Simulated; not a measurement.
# GeSrP2O8, r2SCAN: a self-consistent calculation at fixed positions

Program: an electronic-structure code (development build), plane waves with its own PAW datasets. The cell matches entry 1563127 of the Crystallography Open Database, at 1.030 times its volume per atom.

## Input

Lengths are in Å, energies in eV and positions fractional. Keys for the starting density, mixing and convergence are left out.

```yaml
crystal:
  lattice:
    - [3.973088, 2.560912, 0.0]
    - [3.973088, -2.560912, 0.0]
    - [0.52645, 0.0, -7.409599]
  atoms:
    - { symbol: Ge, position: [0.0, 0.0, 0.0] }
    - { symbol: Sr, position: [0.0, 0.0, 0.5] }
    - { symbol: P, position: [0.3665, 0.3665, 0.794] }
    - { symbol: P, position: [0.6335, 0.6335, 0.206] }
    - { symbol: O, position: [0.232, 0.232, 0.9533] }
    - { symbol: O, position: [0.768, 0.768, 0.0467] }
    - { symbol: O, position: [0.3095, 0.3095, 0.6023] }
    - { symbol: O, position: [0.6905, 0.6905, 0.3977] }
    - { symbol: O, position: [0.7283, 0.2341, 0.8132] }
    - { symbol: O, position: [0.7659, 0.2717, 0.1868] }
    - { symbol: O, position: [0.2717, 0.7659, 0.1868] }
    - { symbol: O, position: [0.2341, 0.7283, 0.8132] }
kpoints:
  mp_grid: { grid: [4, 4, 3], shift: [0.0, 0.0, 0.0] }
magnetization:
  spin_polarized: false
scf:
  occupations: { method: fermi_dirac }
  lower_state_search: "off"
hamiltonian:
  pseudopotentials: { kind: paw }
  xc: r2scan
basis:
  ecutwfc: 500
```

## Result

- Free energy: -13934.7190 eV per cell, -1161.2266 eV per atom (its zero depends on the PAW datasets)
- Energy extrapolated to zero smearing: -13934.7190 eV per cell
- Valence electrons: 82
- k-points at the start of the run: 17
- Spin: not polarised

Electrons near each atom are the smooth valence density's integral over a sphere (radii in Å: Ge 1.40, Sr 1.40, P 1.39, O 0.95). The spheres may overlap, only waves up to 11 Å⁻¹ are summed, and the values aren't ionic charges.

| Atom | Electrons |
|---|---|
| Ge 1 | 14.30 |
| Sr 2 | 7.94 |
| P 3 | 9.49 |
| P 4 | 9.49 |
| O 5 | 5.99 |
| O 6 | 5.99 |
| O 7 | 5.90 |
| O 8 | 5.90 |
| O 9 | 5.95 |
| O 10 | 5.95 |
| O 11 | 5.95 |
| O 12 | 5.95 |

Long-wave Fourier components of the smooth valence density, as the integral over the cell of the density times exp(-iG·r), in electrons:

| h k l | d, Å | Re | Im |
|---|---|---|---|
| 0 0 1 | 7.410 | 17.2 | 0.00 |
| 0 1 0 | 4.302 | 10.8 | 0.00 |
| 1 0 0 | 4.302 | 10.8 | 0.00 |
| 1 1 0 | 3.963 | 18.5 | 0.00 |
| 0 1 1 | 3.784 | 19.7 | 0.00 |
| 1 0 1 | 3.784 | 19.7 | 0.00 |
| 0 0 2 | 3.705 | 9.52 | 0.00 |
| 1 0 -1 | 3.660 | -3.81 | 0.00 |
| 0 1 -1 | 3.660 | -3.81 | 0.00 |
| 1 1 1 | 3.602 | -3.05 | 0.00 |
| 1 1 -1 | 3.396 | 19.6 | 0.00 |
| 0 1 2 | 2.862 | 13.1 | 0.00 |
| 1 0 2 | 2.862 | 13.1 | 0.00 |
| 1 1 2 | 2.808 | -4.50 | 0.00 |

This state isn't known to be the ground state.
